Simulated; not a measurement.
# S4Ba, PBE: a self-consistent calculation at fixed positions

Program: an electronic-structure code (development build), plane waves with its own PAW datasets. The system is an isolated atom, molecule or cluster in a periodic box.

## Input

Lengths are in Å, energies in eV and positions fractional. Keys for the starting density, mixing and convergence are left out.

```yaml
crystal:
  lattice:
    - [12.224015, 0.0, 0.0]
    - [0.0, 12.224015, 0.0]
    - [0.0, 0.0, 12.224015]
  atoms:
    - { symbol: S, position: [0.314642728, 0.34153049, 0.504121587] }
    - { symbol: Ba, position: [0.5, 0.5, 0.5] }
    - { symbol: S, position: [0.622743407, 0.34153049, 0.624684481] }
    - { symbol: S, position: [0.314642728, 0.65846951, 0.504121587] }
    - { symbol: S, position: [0.622743407, 0.65846951, 0.624684481] }
kpoints:
  mp_grid: { grid: [1, 1, 1], shift: [0.0, 0.0, 0.0] }
magnetization:
  spin_polarized: false
scf:
  occupations: { method: fermi_dirac, width: 0.0516 }
  lower_state_search: "off"
hamiltonian:
  pseudopotentials: { kind: paw }
  xc: pbe
basis:
  ecutwfc: 420
```

## Result

- Free energy: -9551.0886 eV per cell, -1910.2177 eV per atom (its zero depends on the PAW datasets)
- Energy extrapolated to zero smearing: -9550.9492 eV per cell
- Valence electrons: 34
- k-points at the start of the run: 1
- Spin: not polarised

Electrons near each atom are the smooth valence density's integral over a sphere (radii in Å: S 1.32, Ba 1.40). The spheres may overlap, only waves up to 11 Å⁻¹ are summed, and the values aren't ionic charges.

| Atom | Electrons |
|---|---|
| S 1 | 4.84 |
| Ba 2 | 7.40 |
| S 3 | 4.87 |
| S 4 | 4.84 |
| S 5 | 4.87 |

Long-wave Fourier components of the smooth valence density, as its integral over the cell times exp(-iG·r), in electrons:

| h k l | d, Å | Re | Im |
|---|---|---|---|
| 0 0 1 | 12.224 | -28.7 | 8.63 |
| 0 1 0 | 12.224 | -21.4 | 0.00 |
| 1 0 0 | 12.224 | -21.7 | -2.62 |
| 0 1 1 | 8.644 | 18.5 | -4.51 |
| 0 1 -1 | 8.644 | 18.5 | 4.51 |
| 1 0 1 | 8.644 | 13.0 | -1.12 |
| 1 0 -1 | 8.644 | 23.4 | 10.5 |
| 1 1 0 | 8.644 | 14.9 | 1.38 |
| 1 -1 0 | 8.644 | 14.9 | 1.38 |
| 1 1 1 | 7.058 | -10.1 | 0.60 |
| 1 1 -1 | 7.058 | -15.5 | -5.48 |
| 1 -1 1 | 7.058 | -10.1 | 0.60 |
| 1 -1 -1 | 7.058 | -15.5 | -5.48 |
| 0 0 2 | 6.112 | 17.2 | -10.5 |

This state isn't known to be the ground state.
